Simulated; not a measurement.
# ISe2, r2SCAN: a self-consistent calculation at fixed positions

Program: an electronic-structure code (development build), plane waves with its own PAW datasets. The system is an isolated atom, molecule or cluster in a periodic box.

## Input

Lengths are in Å, energies in eV and positions fractional. Keys for the starting density, mixing and convergence are left out.

```yaml
crystal:
  lattice:
    - [10.873823, 0.0, 0.0]
    - [0.0, 11.884713, 0.0]
    - [0.0, 0.0, 12.068461]
  atoms:
    - { symbol: I, position: [0.499765863, 0.501952312, 0.499897017] }
    - { symbol: Se, position: [0.602123577, 0.635966168, 0.641508757] }
    - { symbol: Se, position: [0.397876423, 0.364033832, 0.358491243] }
kpoints:
  mp_grid: { grid: [1, 1, 1], shift: [0.0, 0.0, 0.0] }
magnetization:
  spin_polarized: false
scf:
  occupations: { method: fermi_dirac }
  lower_state_search: "off"
hamiltonian:
  pseudopotentials: { kind: paw }
  xc: r2scan
total_charge: -1
basis:
  ecutwfc: 500
```

## Result

- Free energy: -18484.7645 eV per cell, -6161.5882 eV per atom (its zero depends on the PAW datasets)
- Energy extrapolated to zero smearing: -18484.6066 eV per cell
- Valence electrons: 50
- k-points at the start of the run: 1
- Spin: not polarised

Electrons near each atom are the smooth valence density's integral over a sphere (radii in Å: I 1.40, Se 1.40). The spheres may overlap, only waves up to 11 Å⁻¹ are summed, and the values aren't ionic charges.

| Atom | Electrons |
|---|---|
| I 1 | 15.03 |
| Se 2 | 14.83 |
| Se 3 | 14.82 |

Long-wave Fourier components of the smooth valence density, as its integral over the cell times exp(-iG·r), in electrons:

| h k l | d, Å | Re | Im |
|---|---|---|---|
| 0 0 1 | 12.069 | -36.4 | -0.02 |
| 0 1 0 | 11.885 | -37.2 | 0.20 |
| 1 0 0 | 10.874 | -41.5 | -0.03 |
| 0 1 1 | 8.468 | 10.3 | -0.18 |
| 0 1 -1 | 8.468 | 46.5 | -0.20 |
| 1 0 1 | 8.078 | 16.7 | 0.04 |
| 1 0 -1 | 8.078 | 45.3 | 0.01 |
| 1 1 0 | 8.023 | 17.8 | -0.17 |
| 1 -1 0 | 8.023 | 45.5 | 0.21 |
| 1 1 1 | 6.681 | 6.72 | 0.15 |
| 1 1 -1 | 6.681 | -39.4 | 0.17 |
| 1 -1 1 | 6.681 | -38.1 | -0.22 |
| 1 -1 -1 | 6.681 | -28.4 | -0.19 |
| 0 0 2 | 6.034 | 8.54 | 0.02 |

This state isn't known to be the ground state.
